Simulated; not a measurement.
# K2RhCl4, a composed functional: a self-consistent calculation at fixed positions

Program: an electronic-structure code (development build), plane waves with its own PAW datasets. The cell is a known structure type with other elements put in, then strained and with its atoms displaced. It was generated, and needn't be a real material.

## Input

Lengths are in Å, energies in eV and positions fractional. Keys for the starting density, mixing and convergence are left out.

```yaml
crystal:
  lattice:
    - [7.054573, 0.107232, 0.05213]
    - [0.107232, 7.028756, -0.04832]
    - [0.030801, -0.02855, 4.247752]
  atoms:
    - { symbol: K, position: [0.995341, 0.507973, 0.522327] }
    - { symbol: K, position: [0.476293, 0.991933, 0.498223] }
    - { symbol: Rh, position: [0.993365, 0.00993, 0.011458] }
    - { symbol: Cl, position: [0.239232, 0.257789, 0.996161] }
    - { symbol: Cl, position: [0.789361, 0.245979, 0.980505] }
    - { symbol: Cl, position: [0.770111, 0.762396, 0.020657] }
    - { symbol: Cl, position: [0.255326, 0.773479, 0.985067] }
kpoints:
  mp_grid: { grid: [2, 2, 3], shift: [0, 0, 0] }
magnetization:
  spin_polarized: false
scf:
  occupations: { method: fermi_dirac }
hamiltonian:
  pseudopotentials: { kind: paw }
  xc:
    exchange: pbe
    correlation: pbe
    exx: { coeff: 0.214, omega: 0.179 }
basis:
  ecutwfc: 420
```

## Result

The hybrid ran on the mesh above. Its free energy and density were then corrected to a 3×3×4 mesh, by adding the change that a PBE run showed between the two meshes.

- Free energy: -13810.5101 eV per cell, -1972.9300 eV per atom (its zero depends on the PAW datasets)
- Valence electrons: 63
- k-points at the start of the run: 8
- Spin: not polarised

Electrons near each atom are the smooth valence density's integral over a sphere (radii in Å: K 1.40, Rh 1.40, Cl 1.28). The spheres may overlap, only waves up to 11 Å⁻¹ are summed, and the values aren't ionic charges.

| Atom | Electrons |
|---|---|
| K 1 | 7.82 |
| K 2 | 7.81 |
| Rh 3 | 16.13 |
| Cl 4 | 6.22 |
| Cl 5 | 6.33 |
| Cl 6 | 6.25 |
| Cl 7 | 6.23 |

Long-wave Fourier components of the smooth valence density, as its integral over the cell times exp(-iG·r), in electrons:

| h k l | d, Å | Re | Im |
|---|---|---|---|
| 1 0 0 | 7.051 | 18.0 | -0.58 |
| 0 1 0 | 7.026 | 16.6 | -0.23 |
| 1 1 0 | 5.055 | 0.06 | -2.71 |
| 1 -1 0 | 4.903 | 0.50 | 1.48 |
| 0 0 1 | 4.247 | 20.4 | 0.45 |
| 1 0 1 | 3.663 | 14.5 | 1.05 |
| 0 1 -1 | 3.657 | 12.2 | 0.32 |
| 1 0 -1 | 3.614 | 13.2 | 0.89 |
| 0 1 1 | 3.612 | 13.5 | -3.11 |
| 2 0 0 | 3.526 | 6.67 | 5.89 |
| 0 2 0 | 3.513 | 6.40 | 0.62 |
| 1 1 1 | 3.253 | 21.9 | -0.37 |
| 1 1 -1 | 3.251 | 21.5 | 0.17 |
| 1 -1 1 | 3.243 | 22.0 | 0.25 |

This state isn't known to be the ground state.
